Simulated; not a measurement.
# Zn2CuAs2O8, PBE: a self-consistent calculation at fixed positions

Program: an electronic-structure code (development build), plane waves with its own PAW datasets. The cell is strained, with displaced atoms. It was generated, and needn't be a real material.

## Input

Lengths are in Å, energies in eV and positions fractional. Keys for the starting density, mixing and convergence are left out.

```yaml
crystal:
  lattice:
    - [5.097055, -0.030539, 0.026062]
    - [0.431113, 6.765291, 0.100818]
    - [-1.997067, -1.692269, 4.535707]
  atoms:
    - { symbol: Zn, position: [0.218168, 0.175418, 0.760477] }
    - { symbol: Zn, position: [0.779048, 0.821066, 0.290751] }
    - { symbol: Cu, position: [0.474553, 0.474352, 0.474799] }
    - { symbol: As, position: [0.814026, 0.274286, 0.146523] }
    - { symbol: As, position: [0.133919, 0.737013, 0.900343] }
    - { symbol: O, position: [0.216827, 0.340349, 0.184241] }
    - { symbol: O, position: [0.777509, 0.668754, 0.832931] }
    - { symbol: O, position: [0.922673, 0.146186, 0.37208] }
    - { symbol: O, position: [0.149661, 0.904005, 0.713197] }
    - { symbol: O, position: [0.669152, 0.181878, 0.803967] }
    - { symbol: O, position: [0.318852, 0.844198, 0.188409] }
    - { symbol: O, position: [0.724173, 0.49348, 0.270424] }
    - { symbol: O, position: [0.300824, 0.48985, 0.747546] }
kpoints:
  mp_grid: { grid: [4, 3, 4], shift: [0.0, 0.5, 0.5] }
magnetization:
  spin_polarized: false
scf:
  occupations: { method: fermi_dirac }
  lower_state_search: "off"
hamiltonian:
  pseudopotentials: { kind: paw }
  xc: pbe
basis:
  ecutwfc: 420
```

## Result

- Free energy: -27503.7311 eV per cell, -2115.6716 eV per atom (its zero depends on the PAW datasets)
- Energy extrapolated to zero smearing: -27503.6716 eV per cell
- Valence electrons: 121
- k-points at the start of the run: 24
- Spin: not polarised

Electrons near each atom are the smooth valence density's integral over a sphere (radii in Å: Zn 1.40, Cu 1.40, As 1.40, O 0.95). The spheres may overlap, only waves up to 11 Å⁻¹ are summed, and the values aren't ionic charges.

| Atom | Electrons |
|---|---|
| Zn 1 | 11.71 |
| Zn 2 | 10.91 |
| Cu 3 | 19.84 |
| As 4 | 17.63 |
| As 5 | 17.28 |
| O 6 | 5.81 |
| O 7 | 5.68 |
| O 8 | 5.88 |
| O 9 | 5.80 |
| O 10 | 5.86 |
| O 11 | 6.26 |
| O 12 | 6.01 |
| O 13 | 5.64 |

Long-wave Fourier components of the smooth valence density, as its integral over the cell times exp(-iG·r), in electrons:

| h k l | d, Å | Re | Im |
|---|---|---|---|
| 0 1 0 | 6.372 | -14.5 | -4.84 |
| 1 0 0 | 4.711 | 2.68 | -2.44 |
| 0 0 1 | 4.570 | 1.69 | -3.51 |
| 0 1 -1 | 4.502 | 15.0 | -0.28 |
| 1 0 -1 | 4.159 | -9.76 | -4.00 |
| 1 1 -1 | 3.940 | 4.07 | 1.56 |
| 1 -1 0 | 3.936 | 15.1 | -5.33 |
| 1 1 0 | 3.656 | 24.7 | 2.79 |
| 0 1 1 | 3.233 | 5.64 | 9.32 |
| 0 2 0 | 3.186 | -15.6 | 7.82 |
| 0 2 -1 | 3.161 | -54.8 | -4.71 |
| 1 -1 -1 | 3.155 | -43.3 | -7.93 |
| 1 2 -1 | 2.883 | 16.2 | 4.24 |
| 1 -1 1 | 2.836 | -14.5 | -4.37 |

This state isn't known to be the ground state.
